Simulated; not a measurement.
# O6H6Y2, a composed functional: a self-consistent calculation at fixed positions

Program: an electronic-structure code (development build), plane waves with its own PAW datasets. The cell comes from a database entry, at a slightly scaled volume.

## Input

Lengths are in Å, energies in eV and positions fractional. Keys for the starting density, mixing and convergence are left out.

```yaml
crystal:
  lattice:
    - [6.218849, 0.0, 0.0]
    - [-3.109425, 5.385687, 0.0]
    - [0.0, 0.0, 3.520141]
  atoms:
    - { symbol: O, position: [0.3958, 0.3116, 0.25] }
    - { symbol: O, position: [0.0842, 0.3958, 0.75] }
    - { symbol: O, position: [0.6884, 0.0842, 0.25] }
    - { symbol: O, position: [0.6042, 0.6884, 0.75] }
    - { symbol: O, position: [0.9158, 0.6042, 0.25] }
    - { symbol: O, position: [0.3116, 0.9158, 0.75] }
    - { symbol: H, position: [0.258456, 0.143656, 0.25] }
    - { symbol: H, position: [0.1148, 0.258456, 0.75] }
    - { symbol: H, position: [0.856344, 0.1148, 0.25] }
    - { symbol: H, position: [0.741544, 0.856344, 0.75] }
    - { symbol: H, position: [0.8852, 0.741544, 0.25] }
    - { symbol: H, position: [0.143656, 0.8852, 0.75] }
    - { symbol: "Y", position: [0.33333, 0.66667, 0.25] }
    - { symbol: "Y", position: [0.66666, 0.33333, 0.75] }
kpoints:
  mp_grid: { grid: [4, 4, 5], shift: [0.0, 0.0, 0.0] }
magnetization:
  spin_polarized: false
scf:
  occupations: { method: cold, width: 0.0129 }
  lower_state_search: "off"
hamiltonian:
  pseudopotentials: { kind: paw }
  xc: { exchange: { pbe: 0.59, rpbe: 0.41 }, correlation: lda }
basis:
  ecutwfc: 420
```

## Result

- Free energy: -11357.7558 eV per cell, -811.2683 eV per atom (its zero depends on the PAW datasets)
- Energy extrapolated to zero smearing: -11357.7558 eV per cell
- Valence electrons: 64
- k-points at the start of the run: 12
- Spin: not polarised

Electrons near each atom are the smooth valence density's integral over a sphere (radii in Å: O 0.95, H 0.66, Y 1.40). The spheres may overlap, only waves up to 11 Å⁻¹ are summed, and the values aren't ionic charges.

| Atom | Electrons |
|---|---|
| O 1 | 5.93 |
| O 2 | 5.93 |
| O 3 | 5.93 |
| O 4 | 5.93 |
| O 5 | 5.93 |
| O 6 | 5.93 |
| H 7 | 1.09 |
| H 8 | 1.09 |
| H 9 | 1.09 |
| H 10 | 1.09 |
| H 11 | 1.09 |
| H 12 | 1.09 |
| Y 13 | 8.87 |
| Y 14 | 8.87 |

Long-wave Fourier components of the smooth valence density, as its integral over the cell times exp(-iG·r), in electrons:

| h k l | d, Å | Re | Im |
|---|---|---|---|
| 0 1 0 | 5.386 | -9.81 | 0.00 |
| 1 0 0 | 5.386 | -9.81 | 0.00 |
| 1 -1 0 | 5.386 | -9.81 | 0.00 |
| 1 1 0 | 3.109 | -0.17 | 0.00 |
| 1 -2 0 | 3.109 | -0.17 | 0.00 |
| 2 -1 0 | 3.109 | -0.17 | 0.00 |
| 0 1 1 | 2.947 | 1.05 | 0.00 |
| 0 1 -1 | 2.947 | -1.05 | 0.00 |
| 1 0 1 | 2.947 | -1.05 | 0.00 |
| 1 0 -1 | 2.947 | 1.05 | 0.00 |
| 1 -1 1 | 2.947 | 1.05 | 0.00 |
| 1 -1 -1 | 2.947 | -1.05 | 0.00 |
| 0 2 0 | 2.693 | -5.63 | 0.00 |
| 2 0 0 | 2.693 | -5.63 | 0.00 |

This state isn't known to be the ground state.
